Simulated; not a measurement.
# Pt3Ir, r2SCAN: a self-consistent calculation at fixed positions

Program: an electronic-structure code (development build), plane waves with its own PAW datasets. The cell is a known structure type with other elements put in, at an estimated volume. It was generated, and needn't be a real material.

## Input

Lengths are in Å, energies in eV and positions fractional. Keys for the starting density, mixing and convergence are left out.

```yaml
crystal:
  lattice:
    - [3.613242, 0.0, 0.0]
    - [0.0, 3.613242, 0.0]
    - [0.0, 0.0, 3.613242]
  atoms:
    - { symbol: Pt, position: [0.0, 0.5, 0.5] }
    - { symbol: Pt, position: [0.5, 0.0, 0.5] }
    - { symbol: Pt, position: [0.5, 0.5, 0.0] }
    - { symbol: Ir, position: [0.0, 0.0, 0.0] }
kpoints:
  mp_grid: { grid: [5, 5, 5], shift: [0.0, 0.0, 0.0] }
magnetization:
  spin_polarized: false
scf:
  occupations: { method: fermi_dirac }
  lower_state_search: "off"
hamiltonian:
  pseudopotentials: { kind: paw }
  xc: r2scan
basis:
  ecutwfc: 500
```

## Result

- Free energy: -49554.5138 eV per cell, -12388.6285 eV per atom (its zero depends on the PAW datasets)
- Energy extrapolated to zero smearing: -49554.4563 eV per cell
- Valence electrons: 71
- k-points at the start of the run: 10
- Spin: not polarised

Electrons near each atom are the smooth valence density's integral over a sphere (radii in Å: Pt 1.40, Ir 1.40). The spheres may overlap, only waves up to 11 Å⁻¹ are summed, and the values aren't ionic charges.

| Atom | Electrons |
|---|---|
| Pt 1 | 18.04 |
| Pt 2 | 18.04 |
| Pt 3 | 18.04 |
| Ir 4 | 16.94 |

Long-wave Fourier components of the smooth valence density, as its integral over the cell times exp(-iG·r), in electrons:

| h k l | d, Å | Re | Im |
|---|---|---|---|
| 0 0 1 | 3.613 | -0.93 | 0.00 |
| 0 1 0 | 3.613 | -0.93 | 0.00 |
| 1 0 0 | 3.613 | -0.93 | 0.00 |
| 0 1 1 | 2.555 | -0.83 | 0.00 |
| 0 1 -1 | 2.555 | -0.83 | 0.00 |
| 1 0 1 | 2.555 | -0.83 | 0.00 |
| 1 0 -1 | 2.555 | -0.83 | 0.00 |
| 1 1 0 | 2.555 | -0.83 | 0.00 |
| 1 -1 0 | 2.555 | -0.83 | 0.00 |
| 1 1 1 | 2.086 | 26.8 | 0.00 |
| 1 1 -1 | 2.086 | 26.8 | 0.00 |
| 1 -1 1 | 2.086 | 26.8 | 0.00 |
| 1 -1 -1 | 2.086 | 26.8 | 0.00 |
| 0 0 2 | 1.807 | 20.4 | 0.00 |

This state isn't known to be the ground state.
